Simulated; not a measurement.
# Pr4Sn2Zn10, r2SCAN: a self-consistent calculation at fixed positions

Program: an electronic-structure code (development build), plane waves with its own PAW datasets. The cell is a known structure type with other elements put in, at an estimated volume. It was generated, and needn't be a real material.

## Input

Lengths are in Å, energies in eV and positions fractional. Keys for the starting density, mixing and convergence are left out.

```yaml
crystal:
  lattice:
    - [4.52769, 0.0, 0.0]
    - [2.263845, -8.333962, 0.0]
    - [0.0, 0.0, -9.087814]
  atoms:
    - { symbol: Pr, position: [0.79365, 0.4127, 0.75] }
    - { symbol: Pr, position: [0.20635, 0.5873, 0.25] }
    - { symbol: Pr, position: [0.0, 0.0, 0.0] }
    - { symbol: Pr, position: [0.0, 0.0, 0.5] }
    - { symbol: Sn, position: [0.44323, 0.11354, 0.75] }
    - { symbol: Sn, position: [0.55677, 0.88646, 0.25] }
    - { symbol: Zn, position: [0.18519, 0.62962, 0.89132] }
    - { symbol: Zn, position: [0.81481, 0.37038, 0.39132] }
    - { symbol: Zn, position: [0.81481, 0.37038, 0.10868] }
    - { symbol: Zn, position: [0.18519, 0.62962, 0.60868] }
    - { symbol: Zn, position: [0.3441, 0.3118, 0.98482] }
    - { symbol: Zn, position: [0.6559, 0.6882, 0.48482] }
    - { symbol: Zn, position: [0.6559, 0.6882, 0.01518] }
    - { symbol: Zn, position: [0.3441, 0.3118, 0.51518] }
    - { symbol: Zn, position: [0.60207, 0.79586, 0.75] }
    - { symbol: Zn, position: [0.39793, 0.20414, 0.25] }
kpoints:
  mp_grid: { grid: [4, 2, 2], shift: [0.0, 0.0, 0.5] }
magnetization:
  spin_polarized: false
scf:
  occupations: { method: fermi_dirac }
  lower_state_search: standard
hamiltonian:
  pseudopotentials: { kind: paw }
  xc: r2scan
basis:
  ecutwfc: 500
```

## Result

- Free energy: -73131.0081 eV per cell, -4570.6880 eV per atom (its zero depends on the PAW datasets)
- Energy extrapolated to zero smearing: -73130.3205 eV per cell
- Valence electrons: 200
- k-points at the start of the run: 6
- Spin: not polarised

Electrons near each atom are the smooth valence density's integral over a sphere (radii in Å: Pr 1.40, Sn 1.40, Zn 1.40). The spheres may overlap, only waves up to 11 Å⁻¹ are summed, and the values aren't ionic charges.

| Atom | Electrons |
|---|---|
| Pr 1 | 10.39 |
| Pr 2 | 10.39 |
| Pr 3 | 10.29 |
| Pr 4 | 10.29 |
| Sn 5 | 12.45 |
| Sn 6 | 12.45 |
| Zn 7 | 11.35 |
| Zn 8 | 11.35 |
| Zn 9 | 11.35 |
| Zn 10 | 11.35 |
| Zn 11 | 11.38 |
| Zn 12 | 11.38 |
| Zn 13 | 11.38 |
| Zn 14 | 11.38 |
| Zn 15 | 11.25 |
| Zn 16 | 11.25 |

Long-wave Fourier components of the smooth valence density, as its integral over the cell times exp(-iG·r), in electrons:

| h k l | d, Å | Re | Im |
|---|---|---|---|
| 0 1 0 | 8.334 | -19.2 | 0.00 |
| 0 1 1 | 6.142 | -10.4 | 0.00 |
| 0 1 -1 | 6.142 | 10.4 | 0.00 |
| 0 0 2 | 4.544 | 6.13 | 0.00 |
| 1 0 0 | 4.369 | -21.1 | 0.00 |
| 1 1 0 | 4.369 | -21.1 | 0.00 |
| 0 2 0 | 4.167 | -20.5 | 0.00 |
| 0 1 2 | 3.990 | -12.0 | 0.00 |
| 0 1 -2 | 3.990 | -12.0 | 0.00 |
| 1 0 1 | 3.938 | 6.19 | 0.00 |
| 1 0 -1 | 3.938 | -6.19 | 0.00 |
| 1 1 1 | 3.938 | -6.19 | 0.00 |
| 1 1 -1 | 3.938 | 6.19 | 0.00 |
| 0 2 1 | 3.788 | 17.4 | 0.00 |

This state isn't known to be the ground state.
